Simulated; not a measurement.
# ITmO4Bi2, PBE: a self-consistent calculation at fixed positions

Program: an electronic-structure code (development build), plane waves with its own PAW datasets. The cell is a slab in vacuum. It was generated, and needn't be a real material.

## Input

Lengths are in Å, energies in eV and positions fractional. Keys for the starting density, mixing and convergence are left out.

```yaml
crystal:
  lattice:
    - [9.412097, 0.0, 0.0]
    - [0.067024, -3.872626, 0.0]
    - [0.0, 0.0, 11.866294]
  atoms:
    - { symbol: I, position: [0.503636, 0.97831, 0.235284] }
    - { symbol: Tm, position: [0.002281, 0.96157, 0.27408] }
    - { symbol: O, position: [0.852745, 0.025497, 0.073112] }
    - { symbol: O, position: [0.835701, 0.459722, 0.252037] }
    - { symbol: O, position: [0.147211, 0.967321, 0.062168] }
    - { symbol: O, position: [0.141838, 0.523899, 0.233832] }
    - { symbol: Bi, position: [0.729502, 0.470855, 0.089873] }
    - { symbol: Bi, position: [0.247499, 0.475543, 0.090295] }
kpoints:
  mp_grid: { grid: [2, 5, 1], shift: [0.0, 0.5, 0.0] }
magnetization:
  spin_polarized: false
scf:
  occupations: { method: fermi_dirac }
  lower_state_search: "off"
hamiltonian:
  pseudopotentials: { kind: paw }
  xc: pbe
basis:
  ecutwfc: 420
```

## Result

- Free energy: -47486.7084 eV per cell, -5935.8385 eV per atom (its zero depends on the PAW datasets)
- Energy extrapolated to zero smearing: -47486.4408 eV per cell
- Valence electrons: 94
- k-points at the start of the run: 6
- Spin: not polarised

Electrons near each atom are the smooth valence density's integral over a sphere (radii in Å: I 1.40, Tm 1.40, O 0.95, Bi 1.40). The spheres may overlap, only waves up to 11 Å⁻¹ are summed, and the values aren't ionic charges.

| Atom | Electrons |
|---|---|
| I 1 | 15.07 |
| Tm 2 | 20.70 |
| O 3 | 5.55 |
| O 4 | 5.55 |
| O 5 | 5.58 |
| O 6 | 5.72 |
| Bi 7 | 12.75 |
| Bi 8 | 12.92 |

Long-wave Fourier components of the smooth valence density, as its integral over the cell times exp(-iG·r), in electrons:

| h k l | d, Å | Re | Im |
|---|---|---|---|
| 0 0 1 | 11.866 | 33.6 | -70.3 |
| 1 0 0 | 9.411 | 17.9 | 0.47 |
| 1 0 1 | 7.373 | 1.95 | -14.7 |
| 1 0 -1 | 7.373 | 0.34 | 13.3 |
| 0 0 2 | 5.933 | -27.3 | -28.4 |
| 1 0 2 | 5.019 | -8.03 | 2.83 |
| 1 0 -2 | 5.019 | -6.83 | -4.90 |
| 2 0 0 | 4.705 | 4.00 | -4.77 |
| 2 0 1 | 4.374 | -24.6 | -18.5 |
| 2 0 -1 | 4.374 | -18.8 | 12.0 |
| 0 0 3 | 3.955 | 3.80 | 8.79 |
| 0 1 0 | 3.873 | 10.1 | 2.36 |
| 2 0 2 | 3.687 | -37.6 | 21.6 |
| 2 0 -2 | 3.687 | -31.5 | -22.0 |

This state isn't known to be the ground state.
